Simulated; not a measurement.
# H2Y2C, CAM-B3LYP: a self-consistent calculation at fixed positions

Program: an electronic-structure code (development build), plane waves with its own PAW datasets. The cell matches entry 1531885 of the Crystallography Open Database, at 0.979 times its volume per atom.

## Input

Lengths are in Å, energies in eV and positions fractional. Keys for the starting density, mixing and convergence are left out.

```yaml
crystal:
  lattice:
    - [1.814582, 3.142945, 0.0]
    - [-1.814582, 3.142945, 0.0]
    - [0.0, 0.0, 5.953929]
  atoms:
    - { symbol: H, position: [0.3333, 0.3334, 0.607] }
    - { symbol: H, position: [0.6667, 0.6666, 0.393] }
    - { symbol: "Y", position: [0.3333, 0.3334, 0.2265] }
    - { symbol: "Y", position: [0.6667, 0.6666, 0.7735] }
    - { symbol: C, position: [0.0, 0.0, 0.0] }
kpoints:
  mp_grid: { grid: [4, 4, 2], shift: [0, 0, 0] }
magnetization:
  spin_polarized: false
scf:
  occupations: { method: fermi_dirac, width: 0.0402 }
hamiltonian:
  pseudopotentials: { kind: paw }
  xc: cam_b3lyp
basis:
  ecutwfc: 420
```

## Result

The hybrid ran on the mesh above. Its free energy and density were then corrected to a 6×6×3 mesh, by adding the change that a BLYP run showed between the two meshes.

- Free energy: -8014.9525 eV per cell, -1602.9905 eV per atom (its zero depends on the PAW datasets)
- Valence electrons: 28
- k-points at the start of the run: 14
- Spin: not polarised

Electrons near each atom are the smooth valence density's integral over a sphere (radii in Å: H 0.66, Y 1.40, C 1.06). The spheres may overlap, only waves up to 11 Å⁻¹ are summed, and the values aren't ionic charges.

| Atom | Electrons |
|---|---|
| H 1 | 0.72 |
| H 2 | 0.72 |
| Y 3 | 8.91 |
| Y 4 | 8.91 |
| C 5 | 3.78 |

Long-wave Fourier components of the smooth valence density, as its integral over the cell times exp(-iG·r), in electrons:

| h k l | d, Å | Re | Im |
|---|---|---|---|
| 0 0 1 | 5.954 | 4.93 | 0.00 |
| 0 1 0 | 3.143 | -3.70 | 0.00 |
| 1 1 0 | 3.143 | -3.70 | 0.00 |
| 1 0 0 | 3.143 | -3.70 | 0.00 |
| 0 0 2 | 2.977 | -7.09 | 0.00 |
| 0 1 1 | 2.780 | -5.13 | 0.00 |
| 0 1 -1 | 2.780 | 9.71 | 0.00 |
| 1 0 1 | 2.780 | -5.13 | 0.00 |
| 1 0 -1 | 2.780 | 9.71 | 0.00 |
| 1 1 1 | 2.780 | 9.71 | 0.00 |
| 1 1 -1 | 2.780 | -5.13 | 0.00 |
| 0 1 2 | 2.161 | 1.80 | 0.00 |
| 0 1 -2 | 2.161 | 7.05 | 0.00 |
| 1 1 2 | 2.161 | 7.05 | 0.00 |

This state isn't known to be the ground state.
